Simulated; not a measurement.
# GeLa3, PBE: a self-consistent calculation at fixed positions

Program: an electronic-structure code (development build), plane waves with its own PAW datasets. The cell is a known structure type with other elements put in, at an estimated volume. It was generated, and needn't be a real material.

## Input

Lengths are in Å, energies in eV and positions fractional. Keys for the starting density, mixing and convergence are left out.

```yaml
crystal:
  lattice:
    - [5.084531, 0.0, 0.0]
    - [0.0, 5.084531, 0.0]
    - [0.0, 0.0, 5.084531]
  atoms:
    - { symbol: Ge, position: [0.0, 0.0, 0.0] }
    - { symbol: La, position: [0.0, 0.5, 0.5] }
    - { symbol: La, position: [0.5, 0.0, 0.5] }
    - { symbol: La, position: [0.5, 0.5, 0.0] }
kpoints:
  mp_grid: { grid: [4, 4, 4], shift: [0.0, 0.0, 0.0] }
magnetization:
  spin_polarized: false
scf:
  occupations: { method: gaussian, width: 0.078 }
  lower_state_search: "off"
hamiltonian:
  pseudopotentials: { kind: paw }
  xc: pbe
basis:
  ecutwfc: 420
```

## Result

- Free energy: -23046.5792 eV per cell, -5761.6448 eV per atom (its zero depends on the PAW datasets)
- Energy extrapolated to zero smearing: -23046.5689 eV per cell
- Valence electrons: 47
- k-points at the start of the run: 10
- Spin: not polarised

Electrons near each atom are the smooth valence density's integral over a sphere (radii in Å: Ge 1.40, La 1.40). The spheres may overlap, only waves up to 11 Å⁻¹ are summed, and the values aren't ionic charges.

| Atom | Electrons |
|---|---|
| Ge 1 | 12.67 |
| La 2 | 8.26 |
| La 3 | 8.26 |
| La 4 | 8.26 |

Long-wave Fourier components of the smooth valence density, as the integral over the cell of the density times exp(-iG·r), in electrons:

| h k l | d, Å | Re | Im |
|---|---|---|---|
| 0 0 1 | 5.085 | 4.69 | 0.00 |
| 0 1 0 | 5.085 | 4.69 | 0.00 |
| 1 0 0 | 5.085 | 4.69 | 0.00 |
| 0 1 1 | 3.595 | 5.54 | 0.00 |
| 0 1 -1 | 3.595 | 5.54 | 0.00 |
| 1 0 1 | 3.595 | 5.54 | 0.00 |
| 1 0 -1 | 3.595 | 5.54 | 0.00 |
| 1 1 0 | 3.595 | 5.54 | 0.00 |
| 1 -1 0 | 3.595 | 5.54 | 0.00 |
| 1 1 1 | 2.936 | 20.9 | 0.00 |
| 1 1 -1 | 2.936 | 20.9 | 0.00 |
| 1 -1 1 | 2.936 | 20.9 | 0.00 |
| 1 -1 -1 | 2.936 | 20.9 | 0.00 |
| 0 0 2 | 2.542 | 17.2 | 0.00 |

This state isn't known to be the ground state.
